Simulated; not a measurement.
# Cr2Mg2O10, a composed functional +U: a self-consistent calculation at fixed positions

Program: an electronic-structure code (development build), plane waves with its own PAW datasets. The cell is a known structure type with other elements put in, at an estimated volume. It was generated, and needn't be a real material.

## Input

Lengths are in Å, energies in eV and positions fractional. Keys for the starting density, mixing and convergence are left out.

```yaml
crystal:
  lattice:
    - [4.210304, 2.990856, 0.0]
    - [4.210304, -2.990856, 0.0]
    - [3.016956, 0.0, -6.336564]
  atoms:
    - { symbol: Cr, position: [0.0, 0.0, 0.0], spin: 3.0 }
    - { symbol: Cr, position: [0.0, 0.0, 0.5], spin: 3.0 }
    - { symbol: Mg, position: [0.4993, 0.5007, 0.75] }
    - { symbol: Mg, position: [0.5007, 0.4993, 0.25] }
    - { symbol: O, position: [0.9203, 0.0797, 0.75] }
    - { symbol: O, position: [0.0797, 0.9203, 0.25] }
    - { symbol: O, position: [0.718, 0.313, 0.0334] }
    - { symbol: O, position: [0.687, 0.282, 0.4666] }
    - { symbol: O, position: [0.282, 0.687, 0.9666] }
    - { symbol: O, position: [0.313, 0.718, 0.5334] }
    - { symbol: O, position: [0.2727, 0.2067, 0.8765] }
    - { symbol: O, position: [0.7933, 0.7273, 0.6235] }
    - { symbol: O, position: [0.7273, 0.7933, 0.1235] }
    - { symbol: O, position: [0.2067, 0.2727, 0.3765] }
kpoints:
  mp_grid: { grid: [4, 4, 3], shift: [0.0, 0.0, 0.0] }
magnetization:
  spin_polarized: true
scf:
  occupations: { method: fermi_dirac }
hamiltonian:
  pseudopotentials: { kind: paw }
  xc: { exchange: { b88: 0.87, slater: 0.13 }, correlation: lda }
  hubbard:
    projectors: all-electron-ortho-atomic
    sites: [{ species: Cr, l: d, u: 2.23, j: 0.88 }]
basis:
  ecutwfc: 420
```

## Result

- Free energy: -16390.1872 eV per cell, -1170.7277 eV per atom (its zero depends on the PAW datasets)
- Energy extrapolated to zero smearing: -16390.0819 eV per cell
- Valence electrons: 108
- k-points at the start of the run: 17
- Spin: collinear
- Total spin moment of the cell: about -4.0 μB

Electrons near each atom are the smooth valence density's integral over a sphere (radii in Å: Cr 1.40, Mg 1.40, O 0.95). The spheres may overlap, only waves up to 11 Å⁻¹ are summed, and the values aren't ionic charges. The spin moments are the program's own, from other spheres that don't overlap.

| Atom | Electrons | Spin moment, μB |
|---|---|---|
| Cr 1 | 15.61 | 0.56 |
| Cr 2 | 15.61 | 0.56 |
| Mg 3 | 9.91 | 0.00 |
| Mg 4 | 9.91 | 0.00 |
| O 5 | 5.68 | -0.25 |
| O 6 | 5.68 | -0.25 |
| O 7 | 5.62 | -0.39 |
| O 8 | 5.62 | -0.39 |
| O 9 | 5.62 | -0.39 |
| O 10 | 5.62 | -0.39 |
| O 11 | 5.50 | -0.62 |
| O 12 | 5.50 | -0.62 |
| O 13 | 5.50 | -0.62 |
| O 14 | 5.50 | -0.62 |

Long-wave Fourier components of the smooth valence density, as its integral over the cell times exp(-iG·r), in electrons:

| h k l | d, Å | Re | Im |
|---|---|---|---|
| 0 1 0 | 4.701 | 10.5 | 0.00 |
| 1 0 0 | 4.701 | 10.5 | 0.00 |
| 0 1 1 | 4.372 | 1.68 | 0.00 |
| 1 0 1 | 4.372 | -1.68 | 0.00 |
| 1 1 0 | 3.801 | 46.1 | 0.00 |
| 0 1 -1 | 3.371 | 0.57 | 0.00 |
| 1 0 -1 | 3.371 | -0.57 | 0.00 |
| 1 1 2 | 3.204 | 12.3 | 0.00 |
| 0 0 2 | 3.168 | 12.3 | 0.00 |
| 0 1 2 | 3.026 | 37.5 | 0.00 |
| 1 0 2 | 3.026 | 37.5 | 0.00 |
| 1 -1 0 | 2.991 | 38.6 | 0.00 |
| 1 -1 1 | 2.705 | -4.47 | 0.00 |
| 1 -1 -1 | 2.705 | 4.47 | 0.00 |

This state isn't known to be the ground state.
